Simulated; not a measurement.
# PSiO4, r2SCAN: a self-consistent calculation at fixed positions

Program: an electronic-structure code (development build), plane waves with its own PAW datasets. The cell is a known structure type with other elements put in, then strained and with its atoms displaced. It was generated, and needn't be a real material.

## Input

Lengths are in Å, energies in eV and positions fractional. Keys for the starting density, mixing and convergence are left out.

```yaml
crystal:
  lattice:
    - [-0.001992, 4.514603, 0.017213]
    - [4.583118, -0.001992, -0.005594]
    - [2.29485, 2.243114, -3.437798]
  atoms:
    - { symbol: P, position: [0.008855, 0.983968, 0.018757] }
    - { symbol: Si, position: [0.721123, 0.259668, 0.504381] }
    - { symbol: O, position: [0.372496, 0.266103, 0.757877] }
    - { symbol: O, position: [0.759525, 0.110175, 0.281294] }
    - { symbol: O, position: [0.881022, 0.027044, 0.700237] }
    - { symbol: O, position: [0.008447, 0.600395, 0.266902] }
kpoints:
  mp_grid: { grid: [5, 5, 5], shift: [0.0, 0.0, 0.0] }
magnetization:
  spin_polarized: false
scf:
  occupations: { method: fermi_dirac }
  lower_state_search: "off"
hamiltonian:
  pseudopotentials: { kind: paw }
  xc: r2scan
basis:
  ecutwfc: 500
```

## Result

- Free energy: -3669.9792 eV per cell, -611.6632 eV per atom (its zero depends on the PAW datasets)
- Energy extrapolated to zero smearing: -3669.9426 eV per cell
- Valence electrons: 33
- k-points at the start of the run: 63
- Spin: not polarised

Electrons near each atom are the smooth valence density's integral over a sphere (radii in Å: P 1.39, Si 1.40, O 0.95). The spheres may overlap, only waves up to 11 Å⁻¹ are summed, and the values aren't ionic charges.

| Atom | Electrons |
|---|---|
| P 1 | 8.42 |
| Si 2 | 10.34 |
| O 3 | 6.18 |
| O 4 | 6.19 |
| O 5 | 6.06 |
| O 6 | 6.14 |

Long-wave Fourier components of the smooth valence density, as its integral over the cell times exp(-iG·r), in electrons:

| h k l | d, Å | Re | Im |
|---|---|---|---|
| 0 1 1 | 3.820 | 6.10 | 6.44 |
| 0 1 0 | 3.811 | 6.51 | -7.39 |
| 1 0 0 | 3.789 | 7.53 | 6.07 |
| 1 0 1 | 3.763 | 5.46 | -9.25 |
| 0 0 1 | 3.443 | -2.11 | -0.27 |
| 1 -1 0 | 3.218 | 0.46 | 1.62 |
| 1 1 1 | 3.215 | -0.76 | -0.49 |
| 1 -1 -1 | 2.360 | 0.90 | -11.8 |
| 1 1 0 | 2.354 | 1.46 | 10.2 |
| 1 1 2 | 2.346 | 0.88 | -11.1 |
| 1 -1 1 | 2.343 | 1.77 | 8.83 |
| 0 2 1 | 2.292 | -6.98 | -0.48 |
| 2 0 1 | 2.257 | -5.71 | -0.94 |
| 0 1 2 | 2.055 | -1.28 | 2.08 |

This state isn't known to be the ground state.
